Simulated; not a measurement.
# CNOSH3, PBE: a self-consistent calculation at fixed positions

Program: an electronic-structure code (development build), plane waves with its own PAW datasets. The system is an isolated atom, molecule or cluster in a periodic box.

## Input

Lengths are in Å, energies in eV and positions fractional. Keys for the starting density, mixing and convergence are left out.

```yaml
crystal:
  lattice:
    - [13.174729, 0.0, 0.0]
    - [0.0, 13.295293, 0.0]
    - [0.0, 0.0, 14.599574]
  atoms:
    - { symbol: C, position: [0.479837162, 0.530820478, 0.586624326] }
    - { symbol: "N", position: [0.552804434, 0.4759045, 0.571818965] }
    - { symbol: O, position: [0.543226912, 0.40113666, 0.52111416] }
    - { symbol: S, position: [0.595192467, 0.423107037, 0.413514662] }
    - { symbol: H, position: [0.485295584, 0.59886334, 0.63469965] }
    - { symbol: H, position: [0.404807533, 0.51215842, 0.566685458] }
    - { symbol: H, position: [0.503549649, 0.432894156, 0.36530035] }
kpoints:
  mp_grid: { grid: [1, 1, 1], shift: [0.0, 0.0, 0.0] }
magnetization:
  spin_polarized: false
scf:
  occupations: { method: gaussian, width: 0.1008 }
  lower_state_search: "off"
hamiltonian:
  pseudopotentials: { kind: paw }
  xc: pbe
basis:
  ecutwfc: 420
```

## Result

- Free energy: -2147.5190 eV per cell, -306.7884 eV per atom (its zero depends on the PAW datasets)
- Energy extrapolated to zero smearing: -2147.5190 eV per cell
- Valence electrons: 24
- k-points at the start of the run: 1
- Spin: not polarised

Electrons near each atom are the smooth valence density's integral over a sphere (radii in Å: C 1.06, N 1.02, O 0.95, S 1.32, H 0.66). The spheres may overlap, only waves up to 11 Å⁻¹ are summed, and the values aren't ionic charges.

| Atom | Electrons |
|---|---|
| C 1 | 4.92 |
| N 2 | 6.00 |
| O 3 | 6.08 |
| S 4 | 5.60 |
| H 5 | 0.80 |
| H 6 | 0.91 |
| H 7 | 0.71 |

Long-wave Fourier components of the smooth valence density, as its integral over the cell times exp(-iG·r), in electrons:

| h k l | d, Å | Re | Im |
|---|---|---|---|
| 0 0 1 | 14.600 | -20.8 | 2.41 |
| 0 1 0 | 13.295 | -21.1 | -5.91 |
| 1 0 0 | 13.175 | -21.6 | 5.45 |
| 0 1 1 | 9.830 | 16.7 | 2.96 |
| 0 1 -1 | 9.830 | 19.9 | 7.94 |
| 1 0 1 | 9.781 | 20.0 | -7.45 |
| 1 0 -1 | 9.781 | 17.5 | -2.14 |
| 1 1 0 | 9.358 | 21.8 | 0.55 |
| 1 -1 0 | 9.358 | 16.3 | -9.76 |
| 1 1 1 | 7.879 | -18.5 | 1.50 |
| 1 1 -1 | 7.879 | -19.3 | -3.00 |
| 1 -1 1 | 7.879 | -16.4 | 11.9 |
| 1 -1 -1 | 7.879 | -11.7 | 5.78 |
| 0 0 2 | 7.300 | 12.9 | -4.48 |

This state isn't known to be the ground state.
